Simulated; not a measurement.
# Si2LuPt2, RPBE: a self-consistent calculation at fixed positions

Program: an electronic-structure code (development build), plane waves with its own PAW datasets. The cell matches entry 1538219 of the Crystallography Open Database, at 1.008 times its volume per atom.

## Input

Lengths are in Å, energies in eV and positions fractional. Keys for the starting density, mixing and convergence are left out.

```yaml
crystal:
  lattice:
    - [-2.05281491, 2.05281491, 4.98200615]
    - [2.05281491, -2.05281491, 4.98200615]
    - [2.05281491, 2.05281491, -4.98200615]
  atoms:
    - { symbol: Si, position: [0.37, 0.37, 0.0] }
    - { symbol: Si, position: [0.63, 0.63, 0.0] }
    - { symbol: Lu, position: [0.0, 0.0, 0.0] }
    - { symbol: Pt, position: [0.75, 0.25, 0.5] }
    - { symbol: Pt, position: [0.25, 0.75, 0.5] }
kpoints:
  mp_grid: { grid: [5, 5, 6], shift: [0.0, 0.0, 0.5] }
magnetization:
  spin_polarized: false
scf:
  occupations: { method: fermi_dirac }
  lower_state_search: "off"
hamiltonian:
  pseudopotentials: { kind: paw }
  xc: rpbe
basis:
  ecutwfc: 420
```

## Result

- Free energy: -41100.3094 eV per cell, -8220.0619 eV per atom (its zero depends on the PAW datasets)
- Energy extrapolated to zero smearing: -41100.2634 eV per cell
- Valence electrons: 69
- k-points at the start of the run: 45
- Spin: not polarised

Electrons near each atom are the smooth valence density's integral over a sphere (radii in Å: Si 1.40, Lu 1.40, Pt 1.40). The spheres may overlap, only waves up to 11 Å⁻¹ are summed, and the values aren't ionic charges.

| Atom | Electrons |
|---|---|
| Si 1 | 4.00 |
| Si 2 | 4.00 |
| Lu 3 | 22.77 |
| Pt 4 | 17.42 |
| Pt 5 | 17.42 |

Long-wave Fourier components of the smooth valence density, as its integral over the cell times exp(-iG·r), in electrons:

| h k l | d, Å | Re | Im |
|---|---|---|---|
| 1 1 -1 | 4.982 | -8.66 | 0.00 |
| 0 1 0 | 3.796 | 16.8 | 0.00 |
| 0 1 -1 | 3.796 | 16.8 | 0.00 |
| 1 0 0 | 3.796 | 16.8 | 0.00 |
| 1 0 -1 | 3.796 | 16.8 | 0.00 |
| 0 0 1 | 2.903 | -2.41 | 0.00 |
| 1 -1 0 | 2.903 | -2.40 | 0.00 |
| 2 1 -2 | 2.582 | 16.5 | 0.00 |
| 1 2 -2 | 2.582 | 16.5 | 0.00 |
| 1 2 -1 | 2.582 | 16.5 | 0.00 |
| 2 1 -1 | 2.582 | 16.5 | 0.00 |
| 0 2 -1 | 2.508 | 33.0 | 0.00 |
| 1 1 0 | 2.508 | 33.0 | 0.00 |
| 1 1 -2 | 2.508 | 33.0 | 0.00 |

This state isn't known to be the ground state.
